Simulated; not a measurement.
# Sc2As2CuO2Ca2Cl2, r2SCAN: a self-consistent calculation at fixed positions

Program: an electronic-structure code (development build), plane waves with its own PAW datasets. The cell is a stack of two films. It was generated, and needn't be a real material.

## Input

Lengths are in Å, energies in eV and positions fractional. Keys for the starting density, mixing and convergence are left out.

```yaml
crystal:
  lattice:
    - [3.929319, -0.116376, -0.090667]
    - [-0.116376, 3.895414, -0.109813]
    - [-0.31026, -0.375778, 12.978209]
  atoms:
    - { symbol: Sc, position: [0.8321, 0.026859, 0.108366] }
    - { symbol: Sc, position: [0.288032, 0.508221, 0.307415] }
    - { symbol: As, position: [0.325382, 0.500859, 0.111984] }
    - { symbol: As, position: [0.83327, 0.021958, 0.314535] }
    - { symbol: Cu, position: [0.07594, 0.695477, 0.700959] }
    - { symbol: O, position: [0.558986, 0.658652, 0.706242] }
    - { symbol: O, position: [0.103421, 0.204259, 0.703931] }
    - { symbol: Ca, position: [0.586337, 0.205935, 0.815886] }
    - { symbol: Ca, position: [0.584148, 0.196718, 0.581932] }
    - { symbol: Cl, position: [0.067894, 0.681554, 0.499256] }
    - { symbol: Cl, position: [0.056819, 0.701559, 0.904533] }
kpoints:
  mp_grid: { grid: [5, 5, 2], shift: [0.5, 0.5, 0.0] }
magnetization:
  spin_polarized: false
scf:
  occupations: { method: cold, width: 0.022 }
  lower_state_search: "off"
hamiltonian:
  pseudopotentials: { kind: paw }
  xc: r2scan
basis:
  ecutwfc: 500
```

## Result

- Free energy: -27603.5332 eV per cell, -2509.4121 eV per atom (its zero depends on the PAW datasets)
- Energy extrapolated to zero smearing: -27603.5332 eV per cell
- Valence electrons: 117
- k-points at the start of the run: 26
- Spin: not polarised

Electrons near each atom are the smooth valence density's integral over a sphere (radii in Å: Sc 1.40, As 1.40, Cu 1.40, O 0.95, Ca 1.40, Cl 1.28). The spheres may overlap, only waves up to 11 Å⁻¹ are summed, and the values aren't ionic charges.

| Atom | Electrons |
|---|---|
| Sc 1 | 9.46 |
| Sc 2 | 9.56 |
| As 3 | 14.31 |
| As 4 | 14.30 |
| Cu 5 | 19.20 |
| O 6 | 5.73 |
| O 7 | 5.73 |
| Ca 8 | 8.52 |
| Ca 9 | 8.44 |
| Cl 10 | 6.32 |
| Cl 11 | 6.28 |

Long-wave Fourier components of the smooth valence density, as its integral over the cell times exp(-iG·r), in electrons:

| h k l | d, Å | Re | Im |
|---|---|---|---|
| 0 0 1 | 12.951 | -4.73 | 6.92 |
| 0 0 2 | 6.475 | -29.9 | -18.4 |
| 0 0 3 | 4.317 | 16.6 | -16.9 |
| 1 0 0 | 3.921 | 13.1 | -6.41 |
| 0 1 0 | 3.885 | -6.27 | 7.83 |
| 1 0 -1 | 3.805 | -9.05 | -7.25 |
| 0 1 -1 | 3.784 | 5.48 | 2.76 |
| 1 0 1 | 3.702 | -0.85 | 1.84 |
| 0 1 1 | 3.662 | -12.6 | -7.44 |
| 1 0 -2 | 3.430 | 2.29 | 0.60 |
| 0 1 -2 | 3.422 | -2.99 | -14.0 |
| 1 0 2 | 3.282 | -16.3 | 3.15 |
| 0 1 2 | 3.248 | 3.71 | 4.71 |
| 0 0 4 | 3.238 | -9.19 | -9.22 |

This state isn't known to be the ground state.
